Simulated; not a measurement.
# ClBi2O4Gd, PBE +U: a self-consistent calculation at fixed positions

Program: an electronic-structure code (development build), plane waves with its own PAW datasets. The cell is a known structure type with other elements put in, at an estimated volume. It was generated, and needn't be a real material.

## Input

Lengths are in Å, energies in eV and positions fractional. Keys for the starting density, mixing and convergence are left out.

```yaml
crystal:
  lattice:
    - [3.84252, 0.0, 0.0]
    - [0.0, 3.84252, 0.0]
    - [0.0, 0.0, 8.891682]
  atoms:
    - { symbol: Cl, position: [0.0, 0.0, 0.5] }
    - { symbol: Bi, position: [0.5, 0.5, 0.7194] }
    - { symbol: Bi, position: [0.5, 0.5, 0.2806] }
    - { symbol: O, position: [0.5, 0.0, 0.847] }
    - { symbol: O, position: [0.0, 0.5, 0.847] }
    - { symbol: O, position: [0.5, 0.0, 0.153] }
    - { symbol: O, position: [0.0, 0.5, 0.153] }
    - { symbol: Gd, position: [0.0, 0.0, 0.0], spin: 3.5 }
kpoints:
  mp_grid: { grid: [5, 5, 2], shift: [0.0, 0.0, 0.5] }
magnetization:
  spin_polarized: true
scf:
  occupations: { method: fermi_dirac }
hamiltonian:
  pseudopotentials: { kind: paw }
  xc: pbe
  hubbard:
    projectors: all-electron-ortho-atomic
    sites: [{ species: Gd, l: f, u_eff: 3.9 }]
    double_counting: amf
basis:
  ecutwfc: 420
```

## Result

- Free energy: -37481.5472 eV per cell, -4685.1934 eV per atom (its zero depends on the PAW datasets)
- Energy extrapolated to zero smearing: -37481.5472 eV per cell
- Valence electrons: 79
- k-points at the start of the run: 25 (the crystal's symmetry wasn't imposed)
- Spin: collinear
- Total spin moment of the cell: about 1.0 μB

Electrons near each atom are the smooth valence density's integral over a sphere (radii in Å: Cl 1.28, Bi 1.40, O 0.95, Gd 1.40). The spheres may overlap, only waves up to 11 Å⁻¹ are summed, and the values aren't ionic charges. The spin moments are the program's own, from other spheres that don't overlap.

| Atom | Electrons | Spin moment, μB |
|---|---|---|
| Cl 1 | 6.19 | 0.00 |
| Bi 2 | 12.74 | 0.00 |
| Bi 3 | 12.74 | 0.00 |
| O 4 | 5.72 | 0.01 |
| O 5 | 5.72 | 0.00 |
| O 6 | 5.72 | 0.01 |
| O 7 | 5.72 | 0.00 |
| Gd 8 | 15.87 | 0.96 |

Eigenvalues of the Hubbard occupation matrices (spin up; spin down):

- Gd 8 4f: 0.01 0.01 0.02 1.00 1.00 1.00 1.00; 0.01 0.01 0.01 0.04 1.00 1.00 1.00

Long-wave Fourier components of the smooth valence density, as its integral over the cell times exp(-iG·r), in electrons:

| h k l | d, Å | Re | Im |
|---|---|---|---|
| 0 0 1 | 8.892 | 18.3 | 0.00 |
| 0 0 2 | 4.446 | -8.47 | 0.00 |
| 0 1 0 | 3.842 | -2.16 | 0.00 |
| 1 0 0 | 3.842 | -2.16 | 0.00 |
| 0 1 1 | 3.527 | 11.2 | 0.00 |
| 0 1 -1 | 3.527 | 11.2 | 0.00 |
| 1 0 1 | 3.527 | 11.2 | 0.00 |
| 1 0 -1 | 3.527 | 11.2 | 0.00 |
| 0 0 3 | 2.964 | -2.03 | 0.00 |
| 0 1 2 | 2.907 | 27.6 | 0.00 |
| 0 1 -2 | 2.907 | 27.6 | 0.00 |
| 1 0 2 | 2.907 | 27.6 | 0.00 |
| 1 0 -2 | 2.907 | 27.6 | 0.00 |
| 1 1 0 | 2.717 | 9.68 | 0.00 |

This state isn't known to be the ground state.
